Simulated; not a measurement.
# Si2Tm2Sb2, PBE: a self-consistent calculation at fixed positions

Program: an electronic-structure code (development build), plane waves with its own PAW datasets. The cell is a known structure type with other elements put in, at an estimated volume. It was generated, and needn't be a real material.

## Input

Lengths are in Å, energies in eV and positions fractional. Keys for the starting density, mixing and convergence are left out.

```yaml
crystal:
  lattice:
    - [2.26369143, 3.92082321, 0.0]
    - [-2.26369143, 3.92082321, 0.0]
    - [0.0, 0.0, 7.71737947]
  atoms:
    - { symbol: Si, position: [0.3333, 0.3334, 0.75] }
    - { symbol: Si, position: [0.6666, 0.6667, 0.25] }
    - { symbol: Tm, position: [0.3333, 0.3334, 0.25], spin: 2.0 }
    - { symbol: Tm, position: [0.6666, 0.6667, 0.75], spin: 2.0 }
    - { symbol: Sb, position: [0.0, 0.0, 0.0] }
    - { symbol: Sb, position: [0.0, 0.0, 0.5] }
kpoints:
  mp_grid: { grid: [5, 5, 3], shift: [0.0, 0.0, 0.5] }
magnetization:
  spin_polarized: true
scf:
  occupations: { method: fermi_dirac }
hamiltonian:
  pseudopotentials: { kind: paw }
  xc: pbe
basis:
  ecutwfc: 420
```

## Result

- Free energy: -40063.9256 eV per cell, -6677.3209 eV per atom (its zero depends on the PAW datasets)
- Energy extrapolated to zero smearing: -40063.7061 eV per cell
- Valence electrons: 84
- k-points at the start of the run: 38 (the crystal's symmetry wasn't imposed)
- Spin: collinear
- Total spin moment of the cell: about 2.4 μB

Electrons near each atom are the smooth valence density's integral over a sphere (radii in Å: Si 1.40, Tm 1.40, Sb 1.40). The spheres may overlap, only waves up to 11 Å⁻¹ are summed, and the values aren't ionic charges. The spin moments are the program's own, from other spheres that don't overlap.

| Atom | Electrons | Spin moment, μB |
|---|---|---|
| Si 1 | 3.32 | -0.01 |
| Si 2 | 3.32 | -0.01 |
| Tm 3 | 21.07 | 1.22 |
| Tm 4 | 21.07 | 1.22 |
| Sb 5 | 13.10 | -0.01 |
| Sb 6 | 13.10 | -0.01 |

Long-wave Fourier components of the smooth valence density, as its integral over the cell times exp(-iG·r), in electrons:

| h k l | d, Å | Re | Im |
|---|---|---|---|
| 0 1 0 | 3.921 | 1.59 | 0.01 |
| 1 0 0 | 3.921 | 1.59 | -0.01 |
| 1 1 0 | 3.921 | 1.60 | 0.00 |
| 0 0 2 | 3.859 | -18.4 | -0.01 |
| 0 1 1 | 3.496 | -26.8 | 0.01 |
| 0 1 -1 | 3.496 | 26.8 | -0.01 |
| 1 0 1 | 3.496 | -26.8 | -0.01 |
| 1 0 -1 | 3.496 | 26.8 | 0.01 |
| 1 1 1 | 3.496 | 26.8 | 0.00 |
| 1 1 -1 | 3.496 | -26.8 | 0.00 |
| 0 1 2 | 2.750 | 32.2 | 0.00 |
| 0 1 -2 | 2.750 | 32.2 | -0.01 |
| 1 0 2 | 2.750 | 32.2 | 0.01 |
| 1 0 -2 | 2.750 | 32.2 | 0.00 |

This state isn't known to be the ground state. An open f shell has many self-consistent states, and a run often ends in a higher one.
